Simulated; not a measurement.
# Ba3Cd2Sb4, PBE: a self-consistent calculation at fixed positions

Program: an electronic-structure code (development build), plane waves with its own PAW datasets. The cell is strained, with displaced atoms. It was generated, and needn't be a real material.

## Input

Lengths are in Å, energies in eV and positions fractional. Keys for the starting density, mixing and convergence are left out.

```yaml
crystal:
  lattice:
    - [-0.009692, 4.99357, -0.006505]
    - [8.720646, -2.51454, -0.062244]
    - [2.891474, 0.003722, -7.123408]
  atoms:
    - { symbol: Ba, position: [0.139655, 0.284405, 0.408533] }
    - { symbol: Ba, position: [0.836444, 0.70109, 0.595831] }
    - { symbol: Ba, position: [0.99558, 0.999595, 0.005124] }
    - { symbol: Cd, position: [0.335113, 0.667198, 0.952341] }
    - { symbol: Cd, position: [0.672918, 0.338537, 0.009276] }
    - { symbol: Sb, position: [0.204125, 0.414323, 0.801408] }
    - { symbol: Sb, position: [0.776683, 0.575437, 0.205373] }
    - { symbol: Sb, position: [0.501032, 0.00047, 0.669507] }
    - { symbol: Sb, position: [0.512923, 0.001811, 0.334233] }
kpoints:
  mp_grid: { grid: [4, 3, 3], shift: [0.5, 0.0, 0.0] }
magnetization:
  spin_polarized: false
scf:
  occupations: { method: fermi_dirac }
  lower_state_search: "off"
hamiltonian:
  pseudopotentials: { kind: paw }
  xc: pbe
basis:
  ecutwfc: 420
```

## Result

- Free energy: -60302.0737 eV per cell, -6700.2304 eV per atom (its zero depends on the PAW datasets)
- Energy extrapolated to zero smearing: -60302.0603 eV per cell
- Valence electrons: 130
- k-points at the start of the run: 18
- Spin: not polarised

Electrons near each atom are the smooth valence density's integral over a sphere (radii in Å: Ba 1.40, Cd 1.40, Sb 1.40). The spheres may overlap, only waves up to 11 Å⁻¹ are summed, and the values aren't ionic charges.

| Atom | Electrons |
|---|---|
| Ba 1 | 7.37 |
| Ba 2 | 7.37 |
| Ba 3 | 7.38 |
| Cd 4 | 18.73 |
| Cd 5 | 18.72 |
| Sb 6 | 13.21 |
| Sb 7 | 13.15 |
| Sb 8 | 13.26 |
| Sb 9 | 13.26 |

Long-wave Fourier components of the smooth valence density, as its integral over the cell times exp(-iG·r), in electrons:

| h k l | d, Å | Re | Im |
|---|---|---|---|
| 0 1 0 | 8.051 | -11.8 | -0.79 |
| 0 0 1 | 7.101 | 25.4 | 4.22 |
| 0 1 1 | 6.764 | -29.0 | -2.50 |
| 1 -1 0 | 4.776 | -19.9 | 1.58 |
| 1 0 0 | 4.763 | -21.4 | 2.50 |
| 0 1 -1 | 4.534 | -25.2 | 1.38 |
| 0 2 1 | 4.274 | -19.5 | -0.49 |
| 1 0 1 | 4.186 | 19.1 | -1.41 |
| 1 -1 -1 | 4.184 | 17.2 | 2.06 |
| 0 2 0 | 4.026 | 14.6 | 0.16 |
| 0 1 2 | 3.836 | -0.59 | -5.38 |
| 1 -1 1 | 3.774 | -22.4 | -2.96 |
| 1 0 -1 | 3.759 | -23.1 | 1.29 |
| 1 -2 -1 | 3.667 | 30.3 | -3.50 |

This state isn't known to be the ground state.
